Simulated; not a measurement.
# F6TiPt2K, PBE: a self-consistent calculation at fixed positions

Program: an electronic-structure code (development build), plane waves with its own PAW datasets. The cell is a known structure type with other elements put in, at an estimated volume. It was generated, and needn't be a real material.

## Input

Lengths are in Å, energies in eV and positions fractional. Keys for the starting density, mixing and convergence are left out.

```yaml
crystal:
  lattice:
    - [0.0, 4.013463, 4.013463]
    - [4.013463, 0.0, 4.013463]
    - [4.013463, 4.013463, 0.0]
  atoms:
    - { symbol: F, position: [0.7807, 0.2193, 0.2193] }
    - { symbol: F, position: [0.2193, 0.7807, 0.2193] }
    - { symbol: F, position: [0.2193, 0.7807, 0.7807] }
    - { symbol: F, position: [0.7807, 0.2193, 0.7807] }
    - { symbol: F, position: [0.2193, 0.2193, 0.7807] }
    - { symbol: F, position: [0.7807, 0.7807, 0.2193] }
    - { symbol: Ti, position: [0.0, 0.0, 0.0] }
    - { symbol: Pt, position: [0.25, 0.25, 0.25] }
    - { symbol: Pt, position: [0.75, 0.75, 0.75] }
    - { symbol: K, position: [0.5, 0.5, 0.5] }
kpoints:
  mp_grid: { grid: [4, 4, 4], shift: [0.0, 0.0, 0.0] }
magnetization:
  spin_polarized: false
scf:
  occupations: { method: fermi_dirac }
  lower_state_search: "off"
hamiltonian:
  pseudopotentials: { kind: paw }
  xc: pbe
basis:
  ecutwfc: 420
```

## Result

- Free energy: -33929.9203 eV per cell, -3392.9920 eV per atom (its zero depends on the PAW datasets)
- Energy extrapolated to zero smearing: -33929.7217 eV per cell
- Valence electrons: 99
- k-points at the start of the run: 8
- Spin: not polarised

Electrons near each atom are the smooth valence density's integral over a sphere (radii in Å: F 0.96, Ti 1.40, Pt 1.40, K 1.40). The spheres may overlap, only waves up to 11 Å⁻¹ are summed, and the values aren't ionic charges.

| Atom | Electrons |
|---|---|
| F 1 | 6.78 |
| F 2 | 6.78 |
| F 3 | 6.78 |
| F 4 | 6.78 |
| F 5 | 6.78 |
| F 6 | 6.78 |
| Ti 7 | 14.33 |
| Pt 8 | 16.52 |
| Pt 9 | 16.52 |
| K 10 | 8.26 |

Long-wave Fourier components of the smooth valence density, as its integral over the cell times exp(-iG·r), in electrons:

| h k l | d, Å | Re | Im |
|---|---|---|---|
| 0 0 1 | 4.634 | 9.65 | 0.00 |
| 0 1 0 | 4.634 | 9.65 | 0.00 |
| 1 0 0 | 4.634 | 9.65 | 0.00 |
| 1 1 1 | 4.634 | 9.65 | 0.00 |
| 0 1 1 | 4.013 | 1.27 | 0.00 |
| 1 0 1 | 4.013 | 1.27 | 0.00 |
| 1 1 0 | 4.013 | 1.27 | 0.00 |
| 0 1 -1 | 2.838 | 23.4 | 0.00 |
| 1 0 -1 | 2.838 | 23.4 | 0.00 |
| 1 1 2 | 2.838 | 23.4 | 0.00 |
| 1 2 1 | 2.838 | 23.4 | 0.00 |
| 1 -1 0 | 2.838 | 23.4 | 0.00 |
| 2 1 1 | 2.838 | 23.4 | 0.00 |
| 0 1 2 | 2.420 | 0.36 | 0.00 |

This state isn't known to be the ground state.
